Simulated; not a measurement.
# O2S2La2Cu2, PBE: a self-consistent calculation at fixed positions

Program: an electronic-structure code (development build), plane waves with its own PAW datasets. The cell is strained, with displaced atoms. It was generated, and needn't be a real material.

## Input

Lengths are in Å, energies in eV and positions fractional. Keys for the starting density, mixing and convergence are left out.

```yaml
crystal:
  lattice:
    - [3.954328, 0.020677, 0.021765]
    - [0.020677, 4.034043, 0.035953]
    - [0.046388, 0.076629, 8.429982]
  atoms:
    - { symbol: O, position: [0.25778, 0.730145, 0.98758] }
    - { symbol: O, position: [0.737064, 0.270997, 0.98646] }
    - { symbol: S, position: [0.250525, 0.225481, 0.666856] }
    - { symbol: S, position: [0.745328, 0.730731, 0.333216] }
    - { symbol: La, position: [0.257737, 0.265005, 0.155514] }
    - { symbol: La, position: [0.771461, 0.76913, 0.848273] }
    - { symbol: Cu, position: [0.253439, 0.755694, 0.486767] }
    - { symbol: Cu, position: [0.717179, 0.265101, 0.502713] }
kpoints:
  mp_grid: { grid: [5, 5, 2], shift: [0.5, 0.5, 0.5] }
magnetization:
  spin_polarized: true
scf:
  occupations: { method: fermi_dirac }
hamiltonian:
  pseudopotentials: { kind: paw }
  xc: pbe
basis:
  ecutwfc: 420
```

## Result

- Free energy: -28700.5159 eV per cell, -3587.5645 eV per atom (its zero depends on the PAW datasets)
- Energy extrapolated to zero smearing: -28700.5159 eV per cell
- Valence electrons: 84
- k-points at the start of the run: 25
- Spin: collinear, with every site's spin moment under 0.01 μB

Electrons near each atom are the smooth valence density's integral over a sphere (radii in Å: O 0.95, S 1.32, La 1.40, Cu 1.40). The spheres may overlap, only waves up to 11 Å⁻¹ are summed, and the values aren't ionic charges.

| Atom | Electrons |
|---|---|
| O 1 | 5.72 |
| O 2 | 5.71 |
| S 3 | 5.42 |
| S 4 | 5.46 |
| La 5 | 8.25 |
| La 6 | 8.39 |
| Cu 7 | 18.57 |
| Cu 8 | 18.59 |

Long-wave Fourier components of the smooth valence density, as the integral over the cell of the density times exp(-iG·r), in electrons:

| h k l | d, Å | Re | Im |
|---|---|---|---|
| 0 0 1 | 8.429 | -19.4 | -0.33 |
| 0 0 2 | 4.214 | 34.6 | 4.03 |
| 0 1 0 | 4.033 | -2.01 | 0.08 |
| 1 0 0 | 3.954 | -3.95 | -0.38 |
| 0 1 1 | 3.664 | -1.52 | 1.76 |
| 0 1 -1 | 3.613 | 0.81 | -1.50 |
| 1 0 1 | 3.595 | -1.05 | 1.18 |
| 1 0 -1 | 3.565 | 7.45 | -0.41 |
| 0 1 2 | 2.940 | -16.5 | 0.16 |
| 1 0 2 | 2.899 | -12.5 | 0.57 |
| 0 1 -2 | 2.888 | 12.0 | -0.11 |
| 1 0 -2 | 2.868 | 4.48 | -0.51 |
| 1 1 0 | 2.838 | 25.1 | 1.59 |
| 0 0 3 | 2.809 | -21.7 | -0.43 |

This state isn't known to be the ground state.
